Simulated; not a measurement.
# La2GeMgO6, r2SCAN: a self-consistent calculation at fixed positions

Program: an electronic-structure code (development build), plane waves with its own PAW datasets. The cell matches entry 7117794 of the Crystallography Open Database, at 0.982 times its volume per atom.

## Input

Lengths are in Å, energies in eV and positions fractional. Keys for the starting density, mixing and convergence are left out.

```yaml
crystal:
  lattice:
    - [2.739432, 1.58161, 4.416058]
    - [-2.739432, 1.58161, 4.416058]
    - [0.0, -3.16322, 4.416058]
  atoms:
    - { symbol: La, position: [0.752, 0.752, 0.752] }
    - { symbol: Ge, position: [0.503, 0.503, 0.503] }
    - { symbol: Mg, position: [0.0, 0.0, 0.0] }
    - { symbol: O, position: [0.69, 0.255, 0.789] }
    - { symbol: O, position: [0.789, 0.69, 0.255] }
    - { symbol: O, position: [0.255, 0.789, 0.69] }
    - { symbol: O, position: [0.208, 0.324, 0.735] }
    - { symbol: O, position: [0.735, 0.208, 0.324] }
    - { symbol: O, position: [0.324, 0.735, 0.208] }
    - { symbol: La, position: [0.248, 0.248, 0.248] }
kpoints:
  mp_grid: { grid: [4, 4, 4], shift: [0.0, 0.0, 0.0] }
magnetization:
  spin_polarized: false
scf:
  occupations: { method: fermi_dirac, width: 0.0144 }
  lower_state_search: "off"
hamiltonian:
  pseudopotentials: { kind: paw }
  xc: r2scan
basis:
  ecutwfc: 500
```

## Result

- Free energy: -22185.5120 eV per cell, -2218.5512 eV per atom (its zero depends on the PAW datasets)
- Energy extrapolated to zero smearing: -22185.5120 eV per cell
- Valence electrons: 82
- k-points at the start of the run: 14
- Spin: not polarised

Electrons near each atom are the smooth valence density's integral over a sphere (radii in Å: La 1.40, Ge 1.40, Mg 1.40, O 0.95). The spheres may overlap, only waves up to 11 Å⁻¹ are summed, and the values aren't ionic charges.

| Atom | Electrons |
|---|---|
| La 1 | 8.16 |
| Ge 2 | 15.14 |
| Mg 3 | 9.89 |
| O 4 | 5.82 |
| O 5 | 5.82 |
| O 6 | 5.82 |
| O 7 | 5.82 |
| O 8 | 5.82 |
| O 9 | 5.82 |
| La 10 | 8.12 |

Long-wave Fourier components of the smooth valence density, as its integral over the cell times exp(-iG·r), in electrons:

| h k l | d, Å | Re | Im |
|---|---|---|---|
| 0 0 1 | 4.467 | -5.26 | 0.42 |
| 0 1 0 | 4.467 | -5.26 | 0.42 |
| 1 0 0 | 4.467 | -5.26 | 0.42 |
| 1 1 1 | 4.416 | -6.86 | 0.61 |
| 0 1 1 | 3.857 | 16.5 | 0.23 |
| 1 0 1 | 3.857 | 16.5 | 0.23 |
| 1 1 0 | 3.857 | 16.5 | 0.23 |
| 0 1 -1 | 2.739 | 13.3 | 0.75 |
| 1 0 -1 | 2.739 | 13.3 | -0.75 |
| 1 -1 0 | 2.739 | 13.3 | 0.75 |
| 1 1 2 | 2.716 | 15.1 | -0.14 |
| 1 2 1 | 2.716 | 15.1 | -0.14 |
| 2 1 1 | 2.716 | 15.1 | -0.14 |
| 1 1 -1 | 2.335 | -0.84 | -0.47 |

This state isn't known to be the ground state.
